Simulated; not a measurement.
# ZrRb2Cl6, r2SCAN: a self-consistent calculation at fixed positions

Program: an electronic-structure code (development build), plane waves with its own PAW datasets. The cell is a known structure type with other elements put in, at an estimated volume, with no exact symmetry. It was generated, and needn't be a real material.

## Input

Lengths are in Å, energies in eV and positions fractional. Keys for the starting density, mixing and convergence are left out.

```yaml
crystal:
  lattice:
    - [-0.00331798, 5.22220825, 5.20581672]
    - [5.18348764, 0.00950859, 5.19299015]
    - [5.18398969, 5.20988272, 0.00900755]
  atoms:
    - { symbol: Zr, position: [0.011358, 0.013339, 0.998336] }
    - { symbol: Rb, position: [0.270421, 0.244524, 0.243503] }
    - { symbol: Rb, position: [0.746991, 0.752325, 0.775696] }
    - { symbol: Cl, position: [0.746045, 0.242942, 0.248847] }
    - { symbol: Cl, position: [0.249066, 0.766102, 0.255618] }
    - { symbol: Cl, position: [0.268532, 0.720459, 0.813] }
    - { symbol: Cl, position: [0.781841, 0.216407, 0.758271] }
    - { symbol: Cl, position: [0.251712, 0.254137, 0.750717] }
    - { symbol: Cl, position: [0.770737, 0.762466, 0.224971] }
kpoints:
  mp_grid: { grid: [3, 3, 3], shift: [0.0, 0.5, 0.0] }
magnetization:
  spin_polarized: false
scf:
  occupations: { method: fermi_dirac, width: 0.0107 }
  lower_state_search: "off"
hamiltonian:
  pseudopotentials: { kind: paw }
  xc: r2scan
basis:
  ecutwfc: 500
```

## Result

- Free energy: -17272.4392 eV per cell, -1919.1599 eV per atom (its zero depends on the PAW datasets)
- Energy extrapolated to zero smearing: -17272.4392 eV per cell
- Valence electrons: 72
- k-points at the start of the run: 14
- Spin: not polarised

Electrons near each atom are the smooth valence density's integral over a sphere (radii in Å: Zr 1.40, Rb 1.40, Cl 1.28). The spheres may overlap, only waves up to 11 Å⁻¹ are summed, and the values aren't ionic charges.

| Atom | Electrons |
|---|---|
| Zr 1 | 9.81 |
| Rb 2 | 7.43 |
| Rb 3 | 7.43 |
| Cl 4 | 6.24 |
| Cl 5 | 6.22 |
| Cl 6 | 6.24 |
| Cl 7 | 6.25 |
| Cl 8 | 6.23 |
| Cl 9 | 6.23 |

Long-wave Fourier components of the smooth valence density, as the integral over the cell of the density times exp(-iG·r), in electrons:

| h k l | d, Å | Re | Im |
|---|---|---|---|
| 1 0 0 | 6.012 | 9.49 | -0.76 |
| 1 1 1 | 6.007 | 10.5 | -1.50 |
| 0 0 1 | 5.993 | 14.3 | -0.45 |
| 0 1 0 | 5.992 | 11.1 | -0.68 |
| 1 0 1 | 5.211 | 6.53 | 0.03 |
| 1 1 0 | 5.195 | 6.99 | 0.90 |
| 0 1 1 | 5.185 | 7.08 | 1.29 |
| 2 1 1 | 3.687 | 7.87 | -1.95 |
| 1 -1 0 | 3.677 | 8.89 | 2.01 |
| 1 1 2 | 3.675 | 9.28 | 1.39 |
| 0 1 -1 | 3.671 | 7.86 | 2.95 |
| 1 0 -1 | 3.671 | 8.51 | -1.00 |
| 1 2 1 | 3.669 | 8.04 | -1.89 |
| 2 0 1 | 3.144 | 2.65 | 0.25 |

This state isn't known to be the ground state.
